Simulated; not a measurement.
# F6Cr2Na2MnRh2Sn, r2SCAN: a self-consistent calculation at fixed positions

Program: an electronic-structure code (development build), plane waves with its own PAW datasets. The cell is a stack of two films. It was generated, and needn't be a real material.

## Input

Lengths are in Å, energies in eV and positions fractional. Keys for the starting density, mixing and convergence are left out.

```yaml
crystal:
  lattice:
    - [4.942441, 0.011908, 0.044416]
    - [-2.393239, -4.256211, -0.01938]
    - [0.084476, -0.004416, 9.746102]
  atoms:
    - { symbol: F, position: [0.366375, 0.763515, 0.367024] }
    - { symbol: F, position: [0.008315, 0.077322, 0.077426] }
    - { symbol: Cr, position: [0.184661, 0.923658, 0.234263] }
    - { symbol: Cr, position: [0.488119, 0.583913, 0.510319] }
    - { symbol: Na, position: [0.84898, 0.270976, 0.376015] }
    - { symbol: Na, position: [0.521102, 0.547863, 0.071981] }
    - { symbol: F, position: [0.317397, 0.205716, 0.359438] }
    - { symbol: F, position: [0.81887, 0.73667, 0.390417] }
    - { symbol: F, position: [0.01097, 0.575674, 0.08734] }
    - { symbol: F, position: [0.524999, 0.050378, 0.062997] }
    - { symbol: Mn, position: [0.81426, 0.84941, 0.744996] }
    - { symbol: Rh, position: [0.134704, 0.484713, 0.823979] }
    - { symbol: Rh, position: [0.463025, 0.126906, 0.679884] }
    - { symbol: Sn, position: [0.475935, 0.184353, 0.90284] }
kpoints:
  mp_grid: { grid: [4, 4, 2], shift: [0.5, 0.5, 0.5] }
magnetization:
  spin_polarized: false
scf:
  occupations: { method: fermi_dirac, width: 0.055 }
  lower_state_search: "off"
hamiltonian:
  pseudopotentials: { kind: paw }
  xc: r2scan
basis:
  ecutwfc: 500
```

## Result

- Free energy: -37366.7270 eV per cell, -2669.0519 eV per atom (its zero depends on the PAW datasets)
- Energy extrapolated to zero smearing: -37366.6390 eV per cell
- Valence electrons: 151
- k-points at the start of the run: 16
- Spin: not polarised

Electrons near each atom are the smooth valence density's integral over a sphere (radii in Å: F 0.96, Cr 1.40, Na 1.40, Mn 1.40, Rh 1.40, Sn 1.40). The spheres may overlap, only waves up to 11 Å⁻¹ are summed, and the values aren't ionic charges.

| Atom | Electrons |
|---|---|
| F 1 | 6.80 |
| F 2 | 6.71 |
| Cr 3 | 14.05 |
| Cr 4 | 13.53 |
| Na 5 | 8.28 |
| Na 6 | 8.49 |
| F 7 | 6.84 |
| F 8 | 6.79 |
| F 9 | 6.72 |
| F 10 | 6.89 |
| Mn 11 | 13.97 |
| Rh 12 | 15.95 |
| Rh 13 | 16.31 |
| Sn 14 | 13.12 |

Long-wave Fourier components of the smooth valence density, as its integral over the cell times exp(-iG·r), in electrons:

| h k l | d, Å | Re | Im |
|---|---|---|---|
| 0 0 1 | 9.745 | 4.27 | 4.86 |
| 0 0 2 | 4.872 | -11.1 | 10.9 |
| 1 0 0 | 4.302 | -16.9 | -11.8 |
| 0 1 0 | 4.250 | 6.94 | -0.34 |
| 1 -1 0 | 4.243 | 2.78 | -12.0 |
| 1 0 1 | 3.959 | 2.12 | -15.7 |
| 1 0 -1 | 3.913 | 18.1 | 4.31 |
| 1 -1 1 | 3.911 | -17.2 | -5.79 |
| 0 1 1 | 3.897 | 11.1 | -12.8 |
| 0 1 -1 | 3.894 | -6.19 | -5.25 |
| 1 -1 -1 | 3.869 | -2.69 | -4.59 |
| 1 0 2 | 3.251 | -14.6 | 14.4 |
| 0 0 3 | 3.248 | 6.93 | -35.3 |
| 1 -1 2 | 3.223 | -1.57 | 3.86 |

This state isn't known to be the ground state.
